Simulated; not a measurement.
# Sr4Pd4Al2, PBEsol: a self-consistent calculation at fixed positions

Program: an electronic-structure code (development build), plane waves with its own PAW datasets. The cell is strained, with displaced atoms. It was generated, and needn't be a real material.

## Input

Lengths are in Å, energies in eV and positions fractional. Keys for the starting density, mixing and convergence are left out.

```yaml
crystal:
  lattice:
    - [-5.174053, -0.017428, 2.844388]
    - [5.283151, 0.185083, 3.032386]
    - [0.20605, 7.650627, 3.154518]
  atoms:
    - { symbol: Sr, position: [0.306791, 0.63838, 0.092629] }
    - { symbol: Sr, position: [0.745099, 0.404449, 0.89898] }
    - { symbol: Sr, position: [0.390994, 0.552707, 0.599601] }
    - { symbol: Sr, position: [0.155002, 0.987917, 0.403402] }
    - { symbol: Pd, position: [0.7426, 0.069969, 0.24613] }
    - { symbol: Pd, position: [0.315486, 0.984311, 0.761411] }
    - { symbol: Pd, position: [0.821524, 0.995363, 0.742997] }
    - { symbol: Pd, position: [0.743359, 0.573012, 0.252158] }
    - { symbol: Al, position: [0.997138, 0.010074, 0.997482] }
    - { symbol: Al, position: [0.766522, 0.261155, 0.502228] }
kpoints:
  mp_grid: { grid: [4, 4, 3], shift: [0.0, 0.0, 0.0] }
magnetization:
  spin_polarized: false
scf:
  occupations: { method: fermi_dirac }
  lower_state_search: "off"
hamiltonian:
  pseudopotentials: { kind: paw }
  xc: pbesol
basis:
  ecutwfc: 420
```

## Result

- Free energy: -42650.8420 eV per cell, -4265.0842 eV per atom (its zero depends on the PAW datasets)
- Energy extrapolated to zero smearing: -42650.7500 eV per cell
- Valence electrons: 118
- k-points at the start of the run: 26
- Spin: not polarised

Electrons near each atom are the smooth valence density's integral over a sphere (radii in Å: Sr 1.40, Pd 1.40, Al 1.40). The spheres may overlap, only waves up to 11 Å⁻¹ are summed, and the values aren't ionic charges.

| Atom | Electrons |
|---|---|
| Sr 1 | 8.12 |
| Sr 2 | 8.09 |
| Sr 3 | 8.10 |
| Sr 4 | 8.09 |
| Pd 5 | 17.32 |
| Pd 6 | 17.35 |
| Pd 7 | 17.40 |
| Pd 8 | 17.36 |
| Al 9 | 2.27 |
| Al 10 | 2.25 |

Long-wave Fourier components of the smooth valence density, as its integral over the cell times exp(-iG·r), in electrons:

| h k l | d, Å | Re | Im |
|---|---|---|---|
| 0 0 1 | 7.553 | 0.72 | 0.51 |
| 1 -1 0 | 5.223 | -0.29 | 0.66 |
| 0 1 1 | 5.018 | -3.54 | 21.9 |
| 1 0 1 | 4.825 | 21.7 | 3.18 |
| 0 1 0 | 4.811 | 21.9 | 4.68 |
| 1 0 0 | 4.739 | -3.16 | 21.8 |
| 1 -1 -1 | 4.374 | -9.08 | 0.30 |
| 1 -1 1 | 4.222 | -9.42 | -1.16 |
| 0 0 2 | 3.777 | -44.1 | 0.60 |
| 0 1 2 | 3.745 | -20.6 | 7.85 |
| 1 0 2 | 3.617 | -5.50 | -21.1 |
| 1 0 -1 | 3.511 | -20.3 | 6.24 |
| 0 1 -1 | 3.498 | -7.07 | -19.1 |
| 1 -1 -2 | 3.117 | -18.8 | 1.35 |

This state isn't known to be the ground state.
